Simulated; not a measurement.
# C2N3SH7, PBE: a self-consistent calculation at fixed positions

Program: an electronic-structure code (development build), plane waves with its own PAW datasets. The system is an isolated atom, molecule or cluster in a periodic box.

## Input

Lengths are in Å, energies in eV and positions fractional. Keys for the starting density, mixing and convergence are left out.

```yaml
crystal:
  lattice:
    - [12.596397, 0.0, 0.0]
    - [0.0, 15.925175, 0.0]
    - [0.0, 0.0, 13.648724]
  atoms:
    - { symbol: C, position: [0.534142982, 0.386588273, 0.478789453] }
    - { symbol: "N", position: [0.474579494, 0.460118355, 0.442876277] }
    - { symbol: S, position: [0.525833043, 0.304038712, 0.388684782] }
    - { symbol: "N", position: [0.491593425, 0.521714243, 0.509565887] }
    - { symbol: C, position: [0.434251193, 0.594951708, 0.508166663] }
    - { symbol: "N", position: [0.444540972, 0.656758467, 0.584601933] }
    - { symbol: H, position: [0.615614718, 0.408638807, 0.48520651] }
    - { symbol: H, position: [0.510943902, 0.362488191, 0.545745795] }
    - { symbol: H, position: [0.401207293, 0.44407139, 0.44212111] }
    - { symbol: H, position: [0.442758303, 0.321475447, 0.35474889] }
    - { symbol: H, position: [0.384385282, 0.609327272, 0.440646933] }
    - { symbol: H, position: [0.402014028, 0.695961288, 0.565673209] }
    - { symbol: H, position: [0.418358133, 0.628715428, 0.64525111] }
kpoints:
  mp_grid: { grid: [1, 1, 1], shift: [0.0, 0.0, 0.0] }
magnetization:
  spin_polarized: false
scf:
  occupations: { method: fermi_dirac }
  lower_state_search: "off"
hamiltonian:
  pseudopotentials: { kind: paw }
  xc: pbe
basis:
  ecutwfc: 420
```

## Result

- Free energy: -2664.5823 eV per cell, -204.9679 eV per atom (its zero depends on the PAW datasets)
- Energy extrapolated to zero smearing: -2664.5823 eV per cell
- Valence electrons: 36
- k-points at the start of the run: 1
- Spin: not polarised

Electrons near each atom are the smooth valence density's integral over a sphere (radii in Å: C 1.06, N 1.02, S 1.32, H 0.66). The spheres may overlap, only waves up to 11 Å⁻¹ are summed, and the values aren't ionic charges.

| Atom | Electrons |
|---|---|
| C 1 | 4.67 |
| N 2 | 5.68 |
| S 3 | 5.86 |
| N 4 | 5.42 |
| C 5 | 4.62 |
| N 6 | 5.65 |
| H 7 | 0.88 |
| H 8 | 0.96 |
| H 9 | 1.09 |
| H 10 | 0.96 |
| H 11 | 0.82 |
| H 12 | 1.32 |
| H 13 | 0.99 |

Long-wave Fourier components of the smooth valence density, as its integral over the cell times exp(-iG·r), in electrons:

| h k l | d, Å | Re | Im |
|---|---|---|---|
| 0 1 0 | 15.925 | -25.1 | -2.59 |
| 0 0 1 | 13.649 | -31.6 | -3.16 |
| 1 0 0 | 12.596 | -33.1 | -4.06 |
| 0 1 1 | 10.363 | 15.0 | 3.21 |
| 0 1 -1 | 10.363 | 30.4 | 0.00 |
| 1 1 0 | 9.880 | 27.6 | 5.98 |
| 1 -1 0 | 9.880 | 18.6 | 0.33 |
| 1 0 1 | 9.257 | 30.4 | 6.62 |
| 1 0 -1 | 9.257 | 27.8 | 0.59 |
| 1 1 1 | 8.003 | -18.2 | -5.49 |
| 1 1 -1 | 8.003 | -31.6 | -3.79 |
| 1 -1 1 | 8.003 | -24.6 | -3.14 |
| 1 -1 -1 | 8.003 | -9.49 | 1.26 |
| 0 2 0 | 7.963 | 4.43 | 0.78 |

This state isn't known to be the ground state.
